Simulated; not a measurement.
# F6Rb2Cu, a composed functional: a self-consistent calculation at fixed positions

Program: an electronic-structure code (development build), plane waves with its own PAW datasets. The cell is a known structure type with other elements put in, at an estimated volume. It was generated, and needn't be a real material.

## Input

Lengths are in Å, energies in eV and positions fractional. Keys for the starting density, mixing and convergence are left out.

```yaml
crystal:
  lattice:
    - [-3.09250072, 3.09250072, 4.37048106]
    - [3.09250072, -3.09250072, 4.37048106]
    - [3.09250072, 3.09250072, -4.37048106]
  atoms:
    - { symbol: F, position: [0.199, 0.199, 0.0] }
    - { symbol: F, position: [0.801, 0.801, 0.0] }
    - { symbol: F, position: [0.197, 0.197, 0.394] }
    - { symbol: F, position: [0.197, 0.803, 0.0] }
    - { symbol: F, position: [0.803, 0.803, 0.606] }
    - { symbol: F, position: [0.803, 0.197, 0.0] }
    - { symbol: Rb, position: [0.75, 0.25, 0.5] }
    - { symbol: Rb, position: [0.25, 0.75, 0.5] }
    - { symbol: Cu, position: [0.0, 0.0, 0.0] }
kpoints:
  mp_grid: { grid: [4, 4, 4], shift: [0.0, 0.0, 0.0] }
magnetization:
  spin_polarized: false
scf:
  occupations: { method: methfessel_paxton, width: 0.0116 }
  lower_state_search: "off"
hamiltonian:
  pseudopotentials: { kind: paw }
  xc:
    exchange: { pbe: { weight: 1.0, kappa: 0.678, mu: 0.1501 } }
    correlation: pbesol
basis:
  ecutwfc: 420
```

## Result

- Free energy: -17881.2281 eV per cell, -1986.8031 eV per atom (its zero depends on the PAW datasets)
- Energy extrapolated to zero smearing: -17881.2281 eV per cell
- Valence electrons: 79
- k-points at the start of the run: 13
- Spin: not polarised

Electrons near each atom are the smooth valence density's integral over a sphere (radii in Å: F 0.96, Rb 1.40, Cu 1.40). The spheres may overlap, only waves up to 11 Å⁻¹ are summed, and the values aren't ionic charges.

| Atom | Electrons |
|---|---|
| F 1 | 6.70 |
| F 2 | 6.70 |
| F 3 | 6.71 |
| F 4 | 6.71 |
| F 5 | 6.71 |
| F 6 | 6.71 |
| Rb 7 | 7.46 |
| Rb 8 | 7.46 |
| Cu 9 | 22.14 |

Long-wave Fourier components of the smooth valence density, as its integral over the cell times exp(-iG·r), in electrons:

| h k l | d, Å | Re | Im |
|---|---|---|---|
| 1 0 -1 | 5.049 | 29.3 | 0.00 |
| 0 1 0 | 5.049 | 29.3 | 0.00 |
| 0 1 -1 | 5.049 | 29.3 | 0.00 |
| 1 0 0 | 5.049 | 29.3 | 0.00 |
| 0 0 1 | 4.373 | 19.5 | 0.00 |
| 1 -1 0 | 4.373 | 19.5 | 0.00 |
| 1 1 -1 | 4.370 | 19.3 | 0.00 |
| 1 -1 -1 | 3.092 | 16.6 | 0.00 |
| 1 -1 1 | 3.092 | 16.6 | 0.00 |
| 0 2 -1 | 3.091 | 16.5 | 0.00 |
| 1 1 0 | 3.091 | 16.5 | 0.00 |
| 1 1 -2 | 3.091 | 16.5 | 0.00 |
| 2 0 -1 | 3.091 | 16.5 | 0.00 |
| 2 -1 0 | 2.637 | 11.3 | 0.00 |

This state isn't known to be the ground state.
